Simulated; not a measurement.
# YGe2Rh2, a composed functional: a self-consistent calculation at fixed positions

Program: an electronic-structure code (development build), plane waves with its own PAW datasets. The cell is strained, with displaced atoms. It was generated, and needn't be a real material.

## Input

Lengths are in Å, energies in eV and positions fractional. Keys for the starting density, mixing and convergence are left out.

```yaml
crystal:
  lattice:
    - [-0.0649, 3.977518, 0.038483]
    - [3.968199, -0.0649, 0.147085]
    - [1.768698, 1.908441, -4.874714]
  atoms:
    - { symbol: "Y", position: [0.010908, 0.012902, 0.01862] }
    - { symbol: Ge, position: [0.402937, 0.357605, 0.266992] }
    - { symbol: Ge, position: [0.603448, 0.637056, 0.743881] }
    - { symbol: Rh, position: [0.801873, 0.251142, 0.469814], spin: 1.0 }
    - { symbol: Rh, position: [0.24903, 0.716785, 0.510599], spin: 1.0 }
kpoints:
  mp_grid: { grid: [3, 3, 2], shift: [0, 0, 0] }
magnetization:
  spin_polarized: true
scf:
  occupations: { method: fermi_dirac }
hamiltonian:
  pseudopotentials: { kind: paw }
  xc:
    exchange: pbe
    correlation: pbe
    exx: [{ coeff: 0.344, omega: 0.569 }, { coeff: 0.074 }]
basis:
  ecutwfc: 420
```

## Result

The hybrid ran on the mesh above. Its free energy and density were then corrected to a 5×5×4 mesh, by adding the change that a PBE run showed between the two meshes.

- Free energy: -25258.7590 eV per cell, -5051.7518 eV per atom (its zero depends on the PAW datasets)
- Valence electrons: 73
- k-points at the start of the run: 10
- Spin: collinear, with every site's spin moment under 0.01 μB

Electrons near each atom are the smooth valence density's integral over a sphere (radii in Å: Y 1.40, Ge 1.40, Rh 1.40). The spheres may overlap, only waves up to 11 Å⁻¹ are summed, and the values aren't ionic charges.

| Atom | Electrons |
|---|---|
| Y 1 | 8.92 |
| Ge 2 | 14.04 |
| Ge 3 | 13.70 |
| Rh 4 | 16.95 |
| Rh 5 | 16.97 |

Long-wave Fourier components of the smooth valence density, as its integral over the cell times exp(-iG·r), in electrons:

| h k l | d, Å | Re | Im |
|---|---|---|---|
| 0 0 1 | 4.957 | -22.0 | -2.63 |
| 0 1 0 | 3.774 | -10.0 | -1.06 |
| 1 0 0 | 3.717 | -6.84 | -0.76 |
| 1 0 1 | 3.663 | -5.93 | -0.48 |
| 0 1 1 | 3.586 | -9.65 | -1.08 |
| 1 -1 0 | 2.853 | 3.16 | 4.76 |
| 1 1 1 | 2.759 | 2.94 | -1.97 |
| 0 1 -1 | 2.635 | 23.5 | 1.07 |
| 1 0 -1 | 2.568 | 10.4 | 1.57 |
| 1 0 2 | 2.515 | 17.5 | -2.53 |
| 1 -1 1 | 2.515 | 16.4 | -3.66 |
| 1 1 0 | 2.482 | 22.2 | -1.61 |
| 0 0 2 | 2.478 | 3.89 | 2.36 |
| 0 1 2 | 2.449 | 18.9 | -1.31 |

This state isn't known to be the ground state.
